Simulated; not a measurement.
# CaAuBi, r2SCAN with spin-orbit coupling: a self-consistent calculation at fixed positions

Program: an electronic-structure code (development build), plane waves with its own PAW datasets. The cell is strained, with displaced atoms. It was generated, and needn't be a real material.

## Input

Lengths are in Å, energies in eV and positions fractional. Keys for the starting density, mixing and convergence are left out.

```yaml
crystal:
  lattice:
    - [-0.063109, 3.274577, 3.345182]
    - [3.495308, -0.126574, 3.408647]
    - [3.4908, 3.333534, -0.122066]
  atoms:
    - { symbol: Ca, position: [0.010993, 0.020224, 0.91185] }
    - { symbol: Au, position: [0.309983, 0.204945, 0.221009] }
    - { symbol: Bi, position: [0.524625, 0.461845, 0.528324] }
kpoints:
  mp_grid: { grid: [5, 5, 5], shift: [0.0, 0.0, 0.5] }
magnetization:
  noncollinear: true
  spin_orbit: true
scf:
  occupations: { method: fermi_dirac }
hamiltonian:
  pseudopotentials: { kind: paw_fr }
  xc: r2scan
basis:
  ecutwfc: 500
```

## Result

- Free energy: -27338.9003 eV per cell, -9112.9668 eV per atom (its zero depends on the PAW datasets)
- Energy extrapolated to zero smearing: -27338.8951 eV per cell
- Valence electrons: 44
- k-points at the start of the run: 63
- Spin: spinor wavefunctions, with every site's spin moment under 0.01 μB

Electrons near each atom are the smooth valence density's integral over a sphere (radii in Å: Ca 1.40, Au 1.40, Bi 1.40). The spheres may overlap, only waves up to 11 Å⁻¹ are summed, and the values aren't ionic charges.

| Atom | Electrons |
|---|---|
| Ca 1 | 8.52 |
| Au 2 | 17.95 |
| Bi 3 | 12.99 |

Long-wave Fourier components of the smooth valence density, as the integral over the cell of the density times exp(-iG·r), in electrons:

| h k l | d, Å | Re | Im |
|---|---|---|---|
| 0 1 0 | 4.051 | 0.87 | -17.3 |
| 0 0 1 | 4.042 | -1.72 | -8.78 |
| 1 0 0 | 3.946 | -8.51 | -12.2 |
| 1 1 1 | 3.852 | -4.87 | 17.3 |
| 0 1 1 | 3.524 | 3.14 | -2.80 |
| 1 1 0 | 3.434 | 2.11 | 0.77 |
| 1 0 1 | 3.363 | 1.14 | 2.44 |
| 1 0 -1 | 2.481 | 18.1 | -7.70 |
| 0 1 -1 | 2.471 | 18.8 | 0.52 |
| 1 -1 0 | 2.458 | 17.7 | -7.91 |
| 1 2 1 | 2.438 | 19.3 | 5.37 |
| 1 1 2 | 2.409 | 17.4 | 4.48 |
| 2 1 1 | 2.340 | 18.2 | -2.67 |
| 0 2 1 | 2.123 | -6.10 | 5.30 |

This state isn't known to be the ground state.
